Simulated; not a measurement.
# AuF5Cu, LDA +U: a self-consistent calculation at fixed positions

Program: an electronic-structure code (development build), plane waves with its own PAW datasets. The cell is strained, with displaced atoms. It was generated, and needn't be a real material.

## Input

Lengths are in Å, energies in eV and positions fractional. Keys for the starting density, mixing and convergence are left out.

```yaml
crystal:
  lattice:
    - [5.635601, 0.030731, 0.224359]
    - [0.060367, 5.162306, -0.114732]
    - [-0.440166, -1.242829, 3.539068]
  atoms:
    - { symbol: Au, position: [0.002153, 0.967988, 0.018876] }
    - { symbol: F, position: [0.163268, 0.230836, 0.828926] }
    - { symbol: F, position: [0.926587, 0.778317, 0.303666] }
    - { symbol: F, position: [0.513619, 0.477572, 0.482219] }
    - { symbol: F, position: [0.659326, 0.117129, 0.901188] }
    - { symbol: F, position: [0.296782, 0.879316, 0.051766] }
    - { symbol: Cu, position: [0.456331, 0.550451, 0.034993] }
kpoints:
  mp_grid: { grid: [3, 4, 5], shift: [0.5, 0.0, 0.0] }
magnetization:
  spin_polarized: true
scf:
  occupations: { method: fermi_dirac }
hamiltonian:
  pseudopotentials: { kind: paw }
  xc: lda
  hubbard:
    projectors: all-electron-ortho-atomic
    sites: [{ species: Cu, l: d, u_eff: 4.83 }]
    double_counting: amf
basis:
  ecutwfc: 420
```

## Result

- Free energy: -23381.8485 eV per cell, -3340.2641 eV per atom (its zero depends on the PAW datasets)
- Energy extrapolated to zero smearing: -23381.8478 eV per cell
- Valence electrons: 73
- k-points at the start of the run: 31
- Spin: collinear
- Total spin moment of the cell: about 1.0 μB

Electrons near each atom are the smooth valence density's integral over a sphere (radii in Å: Au 1.40, F 0.96, Cu 1.40). The spheres may overlap, only waves up to 11 Å⁻¹ are summed, and the values aren't ionic charges. The spin moments are the program's own, from other spheres that don't overlap.

| Atom | Electrons | Spin moment, μB |
|---|---|---|
| Au 1 | 18.80 | 0.01 |
| F 2 | 6.65 | 0.00 |
| F 3 | 6.79 | 0.00 |
| F 4 | 6.66 | 0.07 |
| F 5 | 6.58 | 0.03 |
| F 6 | 6.88 | 0.03 |
| Cu 7 | 18.45 | 0.81 |

Eigenvalues of the Hubbard occupation matrices (spin up; spin down):

- Cu 7 3d: 0.98 0.99 0.99 0.99 0.99; 0.18 0.98 0.99 0.99 1.00

Long-wave Fourier components of the smooth valence density, as its integral over the cell times exp(-iG·r), in electrons:

| h k l | d, Å | Re | Im |
|---|---|---|---|
| 1 0 0 | 5.621 | -3.13 | -7.65 |
| 0 1 0 | 4.835 | 4.07 | 7.20 |
| 1 -1 0 | 3.689 | 29.7 | 0.78 |
| 1 1 0 | 3.642 | 31.5 | 4.76 |
| 0 0 1 | 3.525 | 32.8 | -4.29 |
| 0 1 -1 | 3.491 | -3.53 | 0.78 |
| 1 0 -1 | 3.100 | -1.84 | -7.66 |
| 1 1 -1 | 3.063 | 18.1 | 5.47 |
| 1 0 1 | 2.884 | 0.24 | -9.42 |
| 1 -1 1 | 2.876 | 3.43 | 2.91 |
| 2 0 0 | 2.811 | 22.1 | 3.71 |
| 0 1 1 | 2.466 | 20.3 | 6.04 |
| 2 -1 0 | 2.444 | 4.86 | -15.3 |
| 0 2 -1 | 2.431 | 8.44 | -2.06 |

This state isn't known to be the ground state.
